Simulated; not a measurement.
# Pd2Cu2Se10Zn2, a composed functional: a self-consistent calculation at fixed positions

Program: an electronic-structure code (development build), plane waves with its own PAW datasets. The cell is a known structure type with other elements put in, at an estimated volume. It was generated, and needn't be a real material.

## Input

Lengths are in Å, energies in eV and positions fractional. Keys for the starting density, mixing and convergence are left out.

```yaml
crystal:
  lattice:
    - [5.949965, 0.0, 0.0]
    - [0.0, 6.914825, 0.0]
    - [-1.820025, 0.0, 8.36139]
  atoms:
    - { symbol: Pd, position: [0.5, 0.0, 0.5] }
    - { symbol: Pd, position: [0.5, 0.5, 0.5] }
    - { symbol: Cu, position: [0.1108, 0.25, 0.6099] }
    - { symbol: Cu, position: [0.8892, 0.75, 0.3901] }
    - { symbol: Se, position: [0.724, 0.25, 0.6359] }
    - { symbol: Se, position: [0.276, 0.75, 0.3641] }
    - { symbol: Se, position: [0.7088, 0.25, 0.8933] }
    - { symbol: Se, position: [0.2912, 0.75, 0.1067] }
    - { symbol: Se, position: [0.0432, 0.75, 0.6597] }
    - { symbol: Se, position: [0.9568, 0.25, 0.3403] }
    - { symbol: Se, position: [0.3115, 0.9874, 0.7129] }
    - { symbol: Se, position: [0.6885, 0.4874, 0.2871] }
    - { symbol: Se, position: [0.6885, 0.0126, 0.2871] }
    - { symbol: Se, position: [0.3115, 0.5126, 0.7129] }
    - { symbol: Zn, position: [0.2553, 0.25, 0.0493] }
    - { symbol: Zn, position: [0.7447, 0.75, 0.9507] }
kpoints:
  mp_grid: { grid: [3, 3, 2], shift: [0.5, 0.0, 0.0] }
magnetization:
  spin_polarized: false
scf:
  occupations: { method: fermi_dirac }
  lower_state_search: "off"
hamiltonian:
  pseudopotentials: { kind: paw }
  xc: { exchange: pbe, correlation: pbe }
basis:
  ecutwfc: 420
```

## Result

- Free energy: -88522.7862 eV per cell, -5532.6741 eV per atom (its zero depends on the PAW datasets)
- Energy extrapolated to zero smearing: -88522.7049 eV per cell
- Valence electrons: 258
- k-points at the start of the run: 8
- Spin: not polarised

Electrons near each atom are the smooth valence density's integral over a sphere (radii in Å: Pd 1.40, Cu 1.40, Se 1.40, Zn 1.40). The spheres may overlap, only waves up to 11 Å⁻¹ are summed, and the values aren't ionic charges.

| Atom | Electrons |
|---|---|
| Pd 1 | 17.76 |
| Pd 2 | 17.76 |
| Cu 3 | 19.08 |
| Cu 4 | 19.08 |
| Se 5 | 15.52 |
| Se 6 | 15.52 |
| Se 7 | 14.99 |
| Se 8 | 14.99 |
| Se 9 | 15.29 |
| Se 10 | 15.29 |
| Se 11 | 15.33 |
| Se 12 | 15.33 |
| Se 13 | 15.33 |
| Se 14 | 15.33 |
| Zn 15 | 10.74 |
| Zn 16 | 10.74 |

Long-wave Fourier components of the smooth valence density, as its integral over the cell times exp(-iG·r), in electrons:

| h k l | d, Å | Re | Im |
|---|---|---|---|
| 0 0 1 | 8.361 | -66.5 | 0.00 |
| 1 0 0 | 5.814 | -11.5 | 0.00 |
| 1 0 -1 | 5.335 | -28.9 | 0.00 |
| 0 1 1 | 5.329 | 26.2 | 0.00 |
| 0 1 -1 | 5.329 | -26.2 | 0.00 |
| 1 1 0 | 4.450 | 20.9 | 0.00 |
| 1 -1 0 | 4.450 | -20.9 | 0.00 |
| 1 0 1 | 4.359 | 22.6 | 0.00 |
| 1 1 -1 | 4.224 | 6.30 | 0.00 |
| 1 -1 -1 | 4.224 | -6.30 | 0.00 |
| 0 0 2 | 4.181 | -3.65 | 0.00 |
| 1 0 -2 | 3.799 | 39.4 | 0.00 |
| 1 1 1 | 3.687 | -13.0 | 0.00 |
| 1 -1 1 | 3.687 | 13.0 | 0.00 |

This state isn't known to be the ground state.
